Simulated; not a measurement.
# Pa, r2SCAN: a self-consistent calculation at fixed positions

Program: an electronic-structure code (development build), plane waves with its own PAW datasets. The cell is a known structure type with other elements put in, at an estimated volume. It was generated, and needn't be a real material.

## Input

Lengths are in Å, energies in eV and positions fractional. Keys for the starting density, mixing and convergence are left out.

```yaml
crystal:
  lattice:
    - [-1.91281, 1.91281, 1.91281]
    - [1.91281, -1.91281, 1.91281]
    - [1.91281, 1.91281, -1.91281]
  atoms:
    - { symbol: Pa, position: [0.0, 0.0, 0.0] }
kpoints:
  mp_grid: { grid: [7, 7, 7], shift: [0.5, 0.5, 0.5] }
magnetization:
  spin_polarized: false
scf:
  occupations: { method: fermi_dirac }
  lower_state_search: "off"
hamiltonian:
  pseudopotentials: { kind: paw }
  xc: r2scan
basis:
  ecutwfc: 500
```

## Result

- Free energy: -13657.2875 eV per cell, -13657.2875 eV per atom (its zero depends on the PAW datasets)
- Energy extrapolated to zero smearing: -13657.2357 eV per cell
- Valence electrons: 13
- k-points at the start of the run: 20
- Spin: not polarised

Electrons near each atom are the smooth valence density's integral over a sphere (radii in Å: Pa 1.40). The spheres may overlap, only waves up to 11 Å⁻¹ are summed, and the values aren't ionic charges.

| Atom | Electrons |
|---|---|
| Pa 1 | 9.81 |

Long-wave Fourier components of the smooth valence density, as its integral over the cell times exp(-iG·r), in electrons:

| h k l | d, Å | Re | Im |
|---|---|---|---|
| 0 0 1 | 2.705 | 3.70 | 0.00 |
| 0 1 0 | 2.705 | 3.70 | 0.00 |
| 0 1 -1 | 2.705 | 3.70 | 0.00 |
| 1 0 0 | 2.705 | 3.70 | 0.00 |
| 1 0 -1 | 2.705 | 3.70 | 0.00 |
| 1 -1 0 | 2.705 | 3.70 | 0.00 |
| 1 1 -1 | 1.913 | 1.35 | 0.00 |
| 1 -1 1 | 1.913 | 1.35 | 0.00 |
| 1 -1 -1 | 1.913 | 1.35 | 0.00 |
| 0 1 1 | 1.562 | 0.36 | 0.00 |
| 0 1 -2 | 1.562 | 0.36 | 0.00 |
| 0 2 -1 | 1.562 | 0.36 | 0.00 |
| 1 0 1 | 1.562 | 0.36 | 0.00 |
| 1 0 -2 | 1.562 | 0.36 | 0.00 |

This state isn't known to be the ground state.
